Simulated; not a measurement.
# Ti4O12Th2, PBE +U: a self-consistent calculation at fixed positions

Program: an electronic-structure code (development build), plane waves with its own PAW datasets. The cell matches entry 2310475 of the Crystallography Open Database, at 1.046 times its volume per atom.

## Input

Lengths are in Å, energies in eV and positions fractional. Keys for the starting density, mixing and convergence are left out.

```yaml
crystal:
  lattice:
    - [8.43036735, 1.94088111, -6.25642824]
    - [4.98518156, -1.94088111, 0.0]
    - [1.53999577, 1.94088111, 6.25642824]
  atoms:
    - { symbol: Ti, position: [0.21375, 0.822, 0.60825] }
    - { symbol: Ti, position: [0.71375, 0.822, 0.10825] }
    - { symbol: Ti, position: [0.28625, 0.178, 0.89175] }
    - { symbol: Ti, position: [0.78625, 0.178, 0.39175] }
    - { symbol: O, position: [0.4435, 0.298, 0.8545] }
    - { symbol: O, position: [0.9435, 0.298, 0.3545] }
    - { symbol: O, position: [0.0565, 0.702, 0.6455] }
    - { symbol: O, position: [0.5565, 0.702, 0.1455] }
    - { symbol: Th, position: [0.0, 0.0, 0.0] }
    - { symbol: Th, position: [0.5, 0.0, 0.5] }
    - { symbol: O, position: [0.33, 0.974, 0.644] }
    - { symbol: O, position: [0.83, 0.974, 0.144] }
    - { symbol: O, position: [0.17, 0.026, 0.856] }
    - { symbol: O, position: [0.67, 0.026, 0.356] }
    - { symbol: O, position: [0.2715, 0.66, 0.3885] }
    - { symbol: O, position: [0.7715, 0.66, 0.8885] }
    - { symbol: O, position: [0.2285, 0.34, 0.1115] }
    - { symbol: O, position: [0.7285, 0.34, 0.6115] }
kpoints:
  mp_grid: { grid: [3, 5, 3], shift: [0.0, 0.5, 0.5] }
magnetization:
  spin_polarized: true
scf:
  occupations: { method: fermi_dirac }
hamiltonian:
  pseudopotentials: { kind: paw }
  xc: pbe
  hubbard:
    projectors: all-electron-ortho-atomic
    sites: [{ species: Ti, l: d, u_eff: 3.32 }]
basis:
  ecutwfc: 420
```

## Result

- Free energy: -43293.5991 eV per cell, -2405.2000 eV per atom (its zero depends on the PAW datasets)
- Energy extrapolated to zero smearing: -43293.5991 eV per cell
- Valence electrons: 144
- k-points at the start of the run: 23
- Spin: collinear, with every site's spin moment under 0.01 μB

Electrons near each atom are the smooth valence density's integral over a sphere (radii in Å: Ti 1.40, O 0.95, Th 1.40). The spheres may overlap, only waves up to 11 Å⁻¹ are summed, and the values aren't ionic charges.

| Atom | Electrons |
|---|---|
| Ti 1 | 11.85 |
| Ti 2 | 11.85 |
| Ti 3 | 11.85 |
| Ti 4 | 11.85 |
| O 5 | 5.73 |
| O 6 | 5.73 |
| O 7 | 5.73 |
| O 8 | 5.73 |
| Th 9 | 8.53 |
| Th 10 | 8.53 |
| O 11 | 5.76 |
| O 12 | 5.76 |
| O 13 | 5.76 |
| O 14 | 5.76 |
| O 15 | 5.76 |
| O 16 | 5.76 |
| O 17 | 5.76 |
| O 18 | 5.76 |

Long-wave Fourier components of the smooth valence density, as its integral over the cell times exp(-iG·r), in electrons:

| h k l | d, Å | Re | Im |
|---|---|---|---|
| 1 0 -1 | 6.256 | -26.0 | 0.00 |
| 2 1 0 | 4.841 | 15.1 | 0.00 |
| 1 1 1 | 4.367 | -15.1 | 0.00 |
| 0 1 0 | 3.547 | 27.1 | 0.00 |
| 1 0 1 | 3.547 | 27.1 | 0.00 |
| 3 1 -1 | 3.450 | 40.5 | 0.00 |
| 2 0 0 | 3.383 | -32.6 | 0.00 |
| 1 1 -1 | 3.383 | -32.6 | 0.00 |
| 2 0 -2 | 3.128 | 12.4 | 0.00 |
| 0 1 2 | 2.971 | 35.0 | 0.00 |
| 1 -1 -1 | 2.855 | 7.10 | 0.00 |
| 0 0 2 | 2.855 | 7.10 | 0.00 |
| 2 1 -2 | 2.614 | -9.70 | 0.00 |
| 3 0 -1 | 2.614 | -9.70 | 0.00 |

This state isn't known to be the ground state.
